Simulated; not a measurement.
# Cr4Cl8, a composed functional: a self-consistent calculation at fixed positions

Program: an electronic-structure code (development build), plane waves with its own PAW datasets. The cell matches entry 9009085 of the Crystallography Open Database, at 0.971 times its volume per atom.

## Input

Lengths are in Å, energies in eV and positions fractional. Keys for the starting density, mixing and convergence are left out.

```yaml
crystal:
  lattice:
    - [5.91575941, 6.55942255, 0.0]
    - [5.91575941, -6.55942255, 0.0]
    - [0.0, 0.0, 3.45399545]
  atoms:
    - { symbol: Cr, position: [0.0, 0.0, 0.0], spin: 3.0 }
    - { symbol: Cr, position: [0.5, 0.5, 0.0], spin: 3.0 }
    - { symbol: Cr, position: [0.0, 0.5, 0.5], spin: 3.0 }
    - { symbol: Cr, position: [0.5, 0.0, 0.5], spin: 3.0 }
    - { symbol: Cl, position: [0.32, 0.958, 0.0] }
    - { symbol: Cl, position: [0.82, 0.458, 0.0] }
    - { symbol: Cl, position: [0.18, 0.542, 0.0] }
    - { symbol: Cl, position: [0.68, 0.042, 0.0] }
    - { symbol: Cl, position: [0.458, 0.32, 0.5] }
    - { symbol: Cl, position: [0.958, 0.82, 0.5] }
    - { symbol: Cl, position: [0.042, 0.18, 0.5] }
    - { symbol: Cl, position: [0.542, 0.68, 0.5] }
kpoints:
  mp_grid: { grid: [2, 2, 5], shift: [0.5, 0.5, 0.5] }
magnetization:
  spin_polarized: true
scf:
  occupations: { method: fermi_dirac }
hamiltonian:
  pseudopotentials: { kind: paw }
  xc: { exchange: r2scan, correlation: pbe }
basis:
  ecutwfc: 500
```

## Result

- Free energy: -22215.7031 eV per cell, -1851.3086 eV per atom (its zero depends on the PAW datasets)
- Energy extrapolated to zero smearing: -22215.7024 eV per cell
- Valence electrons: 112
- k-points at the start of the run: 6
- Spin: collinear
- Total spin moment of the cell: about 16.0 μB

Electrons near each atom are the smooth valence density's integral over a sphere (radii in Å: Cr 1.40, Cl 1.28). The spheres may overlap, only waves up to 11 Å⁻¹ are summed, and the values aren't ionic charges. The spin moments are the program's own, from other spheres that don't overlap.

| Atom | Electrons | Spin moment, μB |
|---|---|---|
| Cr 1 | 13.13 | 3.42 |
| Cr 2 | 13.13 | 3.42 |
| Cr 3 | 13.13 | 3.42 |
| Cr 4 | 13.13 | 3.42 |
| Cl 5 | 6.34 | 0.00 |
| Cl 6 | 6.34 | 0.00 |
| Cl 7 | 6.34 | 0.00 |
| Cl 8 | 6.34 | 0.00 |
| Cl 9 | 6.34 | 0.00 |
| Cl 10 | 6.34 | 0.00 |
| Cl 11 | 6.34 | 0.00 |
| Cl 12 | 6.34 | 0.00 |

Long-wave Fourier components of the smooth valence density, as its integral over the cell times exp(-iG·r), in electrons:

| h k l | d, Å | Re | Im |
|---|---|---|---|
| 0 2 0 | 4.393 | 49.4 | 0.00 |
| 2 0 0 | 4.393 | 49.4 | 0.00 |
| 2 -2 0 | 3.280 | 34.5 | 0.00 |
| 1 -1 1 | 3.056 | 19.1 | 0.00 |
| 1 -1 -1 | 3.056 | 19.1 | 0.00 |
| 1 1 1 | 2.983 | 32.3 | 0.00 |
| 1 1 -1 | 2.983 | 32.3 | 0.00 |
| 2 2 0 | 2.958 | 11.5 | 0.00 |
| 1 -3 0 | 2.868 | -25.4 | 0.00 |
| 3 -1 0 | 2.868 | 25.4 | 0.00 |
| 0 2 1 | 2.715 | 18.1 | 0.00 |
| 0 2 -1 | 2.715 | 18.1 | 0.00 |
| 2 0 1 | 2.715 | -18.1 | 0.00 |
| 2 0 -1 | 2.715 | -18.1 | 0.00 |

This state isn't known to be the ground state.
